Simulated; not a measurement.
# Ni6Sb6Ca3, a composed functional +U: a self-consistent calculation at fixed positions

Program: an electronic-structure code (development build), plane waves with its own PAW datasets. The cell is a known structure type with other elements put in, at an estimated volume. It was generated, and needn't be a real material.

## Input

Lengths are in Å, energies in eV and positions fractional. Keys for the starting density, mixing and convergence are left out.

```yaml
crystal:
  lattice:
    - [6.99445693, 0.0, 0.0]
    - [-3.49722847, 6.05737978, 0.0]
    - [0.0, 0.0, 7.43994391]
  atoms:
    - { symbol: Ni, position: [0.135, 0.0, 0.1667] }
    - { symbol: Ni, position: [0.0, 0.135, 0.83337] }
    - { symbol: Ni, position: [0.865, 0.865, 0.50003] }
    - { symbol: Ni, position: [0.5198, 0.0, 0.6667] }
    - { symbol: Ni, position: [0.0, 0.5198, 0.33337] }
    - { symbol: Ni, position: [0.4802, 0.4802, 3.0e-05] }
    - { symbol: Sb, position: [0.2279, 0.8875, 0.4581] }
    - { symbol: Sb, position: [0.1125, 0.3404, 0.12477] }
    - { symbol: Sb, position: [0.6596, 0.7721, 0.79143] }
    - { symbol: Sb, position: [0.8875, 0.2279, 0.5419] }
    - { symbol: Sb, position: [0.3404, 0.1125, 0.87523] }
    - { symbol: Sb, position: [0.7721, 0.6596, 0.20857] }
    - { symbol: Ca, position: [0.6034, 0.0, 0.1667] }
    - { symbol: Ca, position: [0.0, 0.6034, 0.83337] }
    - { symbol: Ca, position: [0.3966, 0.3966, 0.50003] }
kpoints:
  mp_grid: { grid: [3, 3, 3], shift: [0.0, 0.0, 0.5] }
magnetization:
  spin_polarized: false
scf:
  occupations: { method: fermi_dirac, width: 0.0123 }
  lower_state_search: "off"
hamiltonian:
  pseudopotentials: { kind: paw }
  xc: { exchange: r2scan, correlation: pbe }
  hubbard:
    projectors: all-electron-ortho-atomic
    sites: [{ species: Ni, l: d, u_eff: 4.41 }]
basis:
  ecutwfc: 500
```

## Result

- Free energy: -79519.2222 eV per cell, -5301.2815 eV per atom (its zero depends on the PAW datasets)
- Energy extrapolated to zero smearing: -79519.2193 eV per cell
- Valence electrons: 228
- k-points at the start of the run: 8
- Spin: not polarised

Electrons near each atom are the smooth valence density's integral over a sphere (radii in Å: Ni 1.38, Sb 1.40, Ca 1.40). The spheres may overlap, only waves up to 11 Å⁻¹ are summed, and the values aren't ionic charges.

| Atom | Electrons |
|---|---|
| Ni 1 | 17.86 |
| Ni 2 | 17.85 |
| Ni 3 | 17.85 |
| Ni 4 | 18.09 |
| Ni 5 | 18.09 |
| Ni 6 | 18.09 |
| Sb 7 | 13.37 |
| Sb 8 | 13.37 |
| Sb 9 | 13.37 |
| Sb 10 | 13.37 |
| Sb 11 | 13.37 |
| Sb 12 | 13.37 |
| Ca 13 | 8.37 |
| Ca 14 | 8.37 |
| Ca 15 | 8.37 |

Eigenvalues of the Hubbard occupation matrices (for one spin):

- Ni 1 3d: 0.85 0.86 0.94 0.95 0.96
- Ni 2 3d: 0.85 0.86 0.94 0.95 0.96
- Ni 3 3d: 0.85 0.86 0.94 0.95 0.96
- Ni 4 3d: 0.86 0.88 0.92 0.95 0.96
- Ni 5 3d: 0.86 0.88 0.92 0.95 0.96
- Ni 6 3d: 0.86 0.88 0.92 0.95 0.96

Long-wave Fourier components of the smooth valence density, as its integral over the cell times exp(-iG·r), in electrons:

| h k l | d, Å | Re | Im |
|---|---|---|---|
| 0 1 0 | 6.057 | 26.8 | 0.00 |
| 1 -1 0 | 6.057 | 26.8 | 0.00 |
| 1 0 0 | 6.057 | 26.8 | 0.00 |
| 0 1 1 | 4.697 | -6.16 | 10.7 |
| 0 1 -1 | 4.697 | -26.1 | -45.1 |
| 1 -1 1 | 4.697 | 12.3 | 0.00 |
| 1 -1 -1 | 4.697 | 52.1 | 0.00 |
| 1 0 1 | 4.697 | -26.1 | -45.1 |
| 1 0 -1 | 4.697 | -6.15 | 10.7 |
| 1 -2 0 | 3.497 | -27.9 | -14.1 |
| 1 1 0 | 3.497 | -27.9 | -14.1 |
| 2 -1 0 | 3.497 | -27.9 | 14.1 |
| 0 1 2 | 3.170 | -16.6 | -28.8 |
| 0 1 -2 | 3.170 | -5.66 | 9.76 |

This state isn't known to be the ground state.
